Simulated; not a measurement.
# O10Sb2Na2B2, PBEsol: a self-consistent calculation at fixed positions

Program: an electronic-structure code (development build), plane waves with its own PAW datasets. The cell is a known structure type with other elements put in, at an estimated volume. It was generated, and needn't be a real material.

## Input

Lengths are in Å, energies in eV and positions fractional. Keys for the starting density, mixing and convergence are left out.

```yaml
crystal:
  lattice:
    - [3.256506, 4.308854, 0.0]
    - [3.256506, -4.308854, 0.0]
    - [2.918357, 0.0, -6.359579]
  atoms:
    - { symbol: O, position: [0.0771, 0.9229, 0.25] }
    - { symbol: O, position: [0.9229, 0.0771, 0.75] }
    - { symbol: O, position: [0.6288, 0.7574, 0.578] }
    - { symbol: O, position: [0.2426, 0.3712, 0.922] }
    - { symbol: O, position: [0.3712, 0.2426, 0.422] }
    - { symbol: O, position: [0.7574, 0.6288, 0.078] }
    - { symbol: Sb, position: [0.0, 0.0, 0.0] }
    - { symbol: Sb, position: [0.0, 0.0, 0.5] }
    - { symbol: Na, position: [0.3322, 0.6678, 0.25] }
    - { symbol: Na, position: [0.6678, 0.3322, 0.75] }
    - { symbol: B, position: [0.3137, 0.6863, 0.75] }
    - { symbol: B, position: [0.6863, 0.3137, 0.25] }
    - { symbol: O, position: [0.3108, 0.9072, 0.8845] }
    - { symbol: O, position: [0.0928, 0.6892, 0.6155] }
    - { symbol: O, position: [0.6892, 0.0928, 0.1155] }
    - { symbol: O, position: [0.9072, 0.3108, 0.3845] }
kpoints:
  mp_grid: { grid: [4, 4, 3], shift: [0.5, 0.5, 0.5] }
magnetization:
  spin_polarized: false
scf:
  occupations: { method: fermi_dirac, width: 0.0721 }
  lower_state_search: "off"
hamiltonian:
  pseudopotentials: { kind: paw }
  xc: pbesol
total_charge: 1
basis:
  ecutwfc: 420
```

## Result

- Free energy: -21682.2134 eV per cell, -1355.1383 eV per atom (its zero depends on the PAW datasets)
- Energy extrapolated to zero smearing: -21682.0824 eV per cell
- Valence electrons: 113
- k-points at the start of the run: 16
- Spin: not polarised

Electrons near each atom are the smooth valence density's integral over a sphere (radii in Å: O 0.95, Sb 1.40, Na 1.40, B 1.15). The spheres may overlap, only waves up to 11 Å⁻¹ are summed, and the values aren't ionic charges.

| Atom | Electrons |
|---|---|
| O 1 | 5.82 |
| O 2 | 5.82 |
| O 3 | 5.63 |
| O 4 | 5.63 |
| O 5 | 5.63 |
| O 6 | 5.63 |
| Sb 7 | 14.59 |
| Sb 8 | 14.59 |
| Na 9 | 8.46 |
| Na 10 | 8.46 |
| B 11 | 2.90 |
| B 12 | 2.90 |
| O 13 | 5.65 |
| O 14 | 5.65 |
| O 15 | 5.65 |
| O 16 | 5.65 |

Long-wave Fourier components of the smooth valence density, as its integral over the cell times exp(-iG·r), in electrons:

| h k l | d, Å | Re | Im |
|---|---|---|---|
| 0 1 0 | 4.879 | 21.6 | 0.00 |
| 1 0 0 | 4.879 | 21.6 | 0.00 |
| 0 1 1 | 4.737 | 5.88 | 0.00 |
| 1 0 1 | 4.737 | -5.88 | 0.00 |
| 1 -1 0 | 4.309 | 14.9 | 0.00 |
| 1 -1 1 | 3.567 | 2.97 | 0.00 |
| 1 -1 -1 | 3.567 | -2.97 | 0.00 |
| 0 1 -1 | 3.354 | -1.33 | 0.00 |
| 1 0 -1 | 3.354 | 1.33 | 0.00 |
| 1 0 2 | 3.218 | 31.5 | 0.00 |
| 0 1 2 | 3.218 | 31.5 | 0.00 |
| 0 0 2 | 3.180 | 5.32 | 0.00 |
| 1 1 0 | 2.960 | 31.6 | 0.00 |
| 1 1 2 | 2.835 | -6.33 | 0.00 |

This state isn't known to be the ground state.
